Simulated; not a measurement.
# Y2Ge2Ti2, PBE with spin-orbit coupling: a self-consistent calculation at fixed positions

Program: an electronic-structure code (development build), plane waves with its own PAW datasets. The cell is strained, with displaced atoms. It was generated, and needn't be a real material.

## Input

Lengths are in Å, energies in eV and positions fractional. Keys for the starting density, mixing and convergence are left out.

```yaml
crystal:
  lattice:
    - [3.982708, 0.001621, -0.00194]
    - [0.001621, 3.983608, 0.000454]
    - [-0.003657, 0.000856, 7.507414]
  atoms:
    - { symbol: "Y", position: [0.253741, 0.24505, 0.661026] }
    - { symbol: "Y", position: [0.735333, 0.778944, 0.329046] }
    - { symbol: Ge, position: [0.255887, 0.268264, 0.255223] }
    - { symbol: Ge, position: [0.775984, 0.752075, 0.732794] }
    - { symbol: Ti, position: [0.738812, 0.249827, 0.991211] }
    - { symbol: Ti, position: [0.27385, 0.737024, 0.99064] }
kpoints:
  mp_grid: { grid: [5, 5, 3], shift: [0.0, 0.0, 0.0] }
magnetization:
  noncollinear: true
  spin_orbit: true
scf:
  occupations: { method: fermi_dirac, width: 0.0125 }
hamiltonian:
  pseudopotentials: { kind: paw_fr }
  xc: pbe
basis:
  ecutwfc: 420
```

## Result

- Free energy: -21292.2333 eV per cell, -3548.7056 eV per atom (its zero depends on the PAW datasets)
- Energy extrapolated to zero smearing: -21292.2318 eV per cell
- Valence electrons: 74
- k-points at the start of the run: 38
- Spin: spinor wavefunctions, with every site's spin moment under 0.01 μB

Electrons near each atom are the smooth valence density's integral over a sphere (radii in Å: Y 1.40, Ge 1.40, Ti 1.40). The spheres may overlap, only waves up to 11 Å⁻¹ are summed, and the values aren't ionic charges.

| Atom | Electrons |
|---|---|
| Y 1 | 9.00 |
| Y 2 | 8.98 |
| Ge 3 | 13.23 |
| Ge 4 | 13.25 |
| Ti 5 | 10.92 |
| Ti 6 | 10.93 |

Long-wave Fourier components of the smooth valence density, as its integral over the cell times exp(-iG·r), in electrons:

| h k l | d, Å | Re | Im |
|---|---|---|---|
| 0 0 1 | 7.507 | 10.4 | 0.88 |
| 0 1 0 | 3.984 | -0.38 | -0.08 |
| 1 0 0 | 3.983 | -1.37 | -0.10 |
| 0 0 2 | 3.754 | -11.1 | -0.08 |
| 1 0 -1 | 3.520 | 8.53 | -2.76 |
| 0 1 1 | 3.519 | -11.7 | 0.05 |
| 0 1 -1 | 3.519 | 9.11 | -0.93 |
| 1 0 1 | 3.517 | -11.8 | 2.04 |
| 1 1 0 | 2.818 | -14.5 | 3.50 |
| 1 -1 0 | 2.815 | 14.6 | 1.45 |
| 1 0 -2 | 2.733 | 3.09 | 0.67 |
| 0 1 2 | 2.732 | -5.56 | 0.08 |
| 0 1 -2 | 2.732 | 5.27 | -0.78 |
| 1 0 2 | 2.730 | -7.70 | -0.89 |

This state isn't known to be the ground state.
